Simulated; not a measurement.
# Sr4B24, a composed functional: a self-consistent calculation at fixed positions

Program: an electronic-structure code (development build), plane waves with its own PAW datasets. The cell is disordered. It was generated, and needn't be a real material.

## Input

Lengths are in Å, energies in eV and positions fractional. Keys for the starting density, mixing and convergence are left out.

```yaml
crystal:
  lattice:
    - [6.294212, 0.81923, -0.646775]
    - [0.553132, 5.554559, -0.014878]
    - [-0.042223, 0.798146, 9.105736]
  atoms:
    - { symbol: Sr, position: [0.848609, 0.480615, 0.841761] }
    - { symbol: Sr, position: [0.394594, 0.536775, 0.623413] }
    - { symbol: Sr, position: [0.241377, 0.406855, 0.125123] }
    - { symbol: Sr, position: [0.881422, 0.774483, 0.265824] }
    - { symbol: B, position: [0.591486, 0.109744, 0.35104] }
    - { symbol: B, position: [0.607825, 0.073602, 0.665442] }
    - { symbol: B, position: [0.71362, 0.431242, 0.148231] }
    - { symbol: B, position: [0.551376, 0.441916, 0.355089] }
    - { symbol: B, position: [0.342301, 0.989764, 0.302587] }
    - { symbol: B, position: [0.487497, 0.709613, 0.202938] }
    - { symbol: B, position: [0.248694, 0.122697, 0.688721] }
    - { symbol: B, position: [0.531938, 0.02424, 0.135204] }
    - { symbol: B, position: [0.405641, 0.676921, 0.946634] }
    - { symbol: B, position: [0.889099, 0.065398, 0.018455] }
    - { symbol: B, position: [0.0104, 0.832909, 0.532973] }
    - { symbol: B, position: [0.063377, 0.791795, 0.740226] }
    - { symbol: B, position: [0.047716, 0.165755, 0.312155] }
    - { symbol: B, position: [0.190999, 0.954667, 0.100605] }
    - { symbol: B, position: [0.531706, 0.323814, 0.938485] }
    - { symbol: B, position: [0.748354, 0.541412, 0.489813] }
    - { symbol: B, position: [0.375545, 0.024385, 0.951698] }
    - { symbol: B, position: [0.254585, 0.332998, 0.844979] }
    - { symbol: B, position: [0.289111, 0.675399, 0.345301] }
    - { symbol: B, position: [0.657709, 0.807958, 0.001518] }
    - { symbol: B, position: [0.552554, 0.886201, 0.505859] }
    - { symbol: B, position: [0.50667, 0.856779, 0.796129] }
    - { symbol: B, position: [0.026623, 0.401001, 0.594175] }
    - { symbol: B, position: [0.089384, 0.027244, 0.872288] }
kpoints:
  mp_grid: { grid: [3, 4, 2], shift: [0.0, 0.0, 0.5] }
magnetization:
  spin_polarized: false
scf:
  occupations: { method: fermi_dirac }
  lower_state_search: "off"
hamiltonian:
  pseudopotentials: { kind: paw }
  xc: { exchange: rpbe, correlation: lda }
basis:
  ecutwfc: 420
```

## Result

- Free energy: -18202.4183 eV per cell, -650.0864 eV per atom (its zero depends on the PAW datasets)
- Energy extrapolated to zero smearing: -18202.2631 eV per cell
- Valence electrons: 112
- k-points at the start of the run: 12
- Spin: not polarised

Electrons near each atom are the smooth valence density's integral over a sphere (radii in Å: Sr 1.40, B 1.15). The spheres may overlap, only waves up to 11 Å⁻¹ are summed, and the values aren't ionic charges.

| Atom | Electrons |
|---|---|
| Sr 1 | 8.39 |
| Sr 2 | 8.44 |
| Sr 3 | 8.48 |
| Sr 4 | 8.50 |
| B 5 | 2.86 |
| B 6 | 2.53 |
| B 7 | 2.39 |
| B 8 | 3.01 |
| B 9 | 3.03 |
| B 10 | 3.01 |
| B 11 | 2.66 |
| B 12 | 3.04 |
| B 13 | 2.83 |
| B 14 | 2.57 |
| B 15 | 2.39 |
| B 16 | 2.62 |
| B 17 | 2.32 |
| B 18 | 2.77 |
| B 19 | 2.68 |
| B 20 | 2.68 |
| B 21 | 3.31 |
| B 22 | 2.93 |
| B 23 | 2.87 |
| B 24 | 2.87 |
| B 25 | 2.68 |
| B 26 | 2.96 |
| B 27 | 2.54 |
| B 28 | 2.85 |

Long-wave Fourier components of the smooth valence density, as its integral over the cell times exp(-iG·r), in electrons:

| h k l | d, Å | Re | Im |
|---|---|---|---|
| 0 0 1 | 9.046 | 7.90 | -2.80 |
| 1 0 0 | 6.173 | -7.25 | -5.40 |
| 0 1 0 | 5.406 | -7.15 | 6.24 |
| 1 0 -1 | 5.401 | -0.20 | -1.55 |
| 0 1 1 | 4.879 | 6.20 | -11.4 |
| 1 0 1 | 4.843 | 2.90 | -2.06 |
| 1 1 0 | 4.645 | -5.24 | 0.04 |
| 0 0 2 | 4.523 | -7.75 | -1.86 |
| 0 1 -1 | 4.434 | -2.29 | -0.06 |
| 1 1 1 | 4.141 | 2.00 | -2.28 |
| 1 1 -1 | 4.123 | -11.8 | -6.12 |
| 1 0 -2 | 3.870 | 4.81 | -3.82 |
| 0 1 2 | 3.670 | -0.90 | 0.73 |
| 1 -1 0 | 3.662 | 5.75 | -0.12 |

This state isn't known to be the ground state.
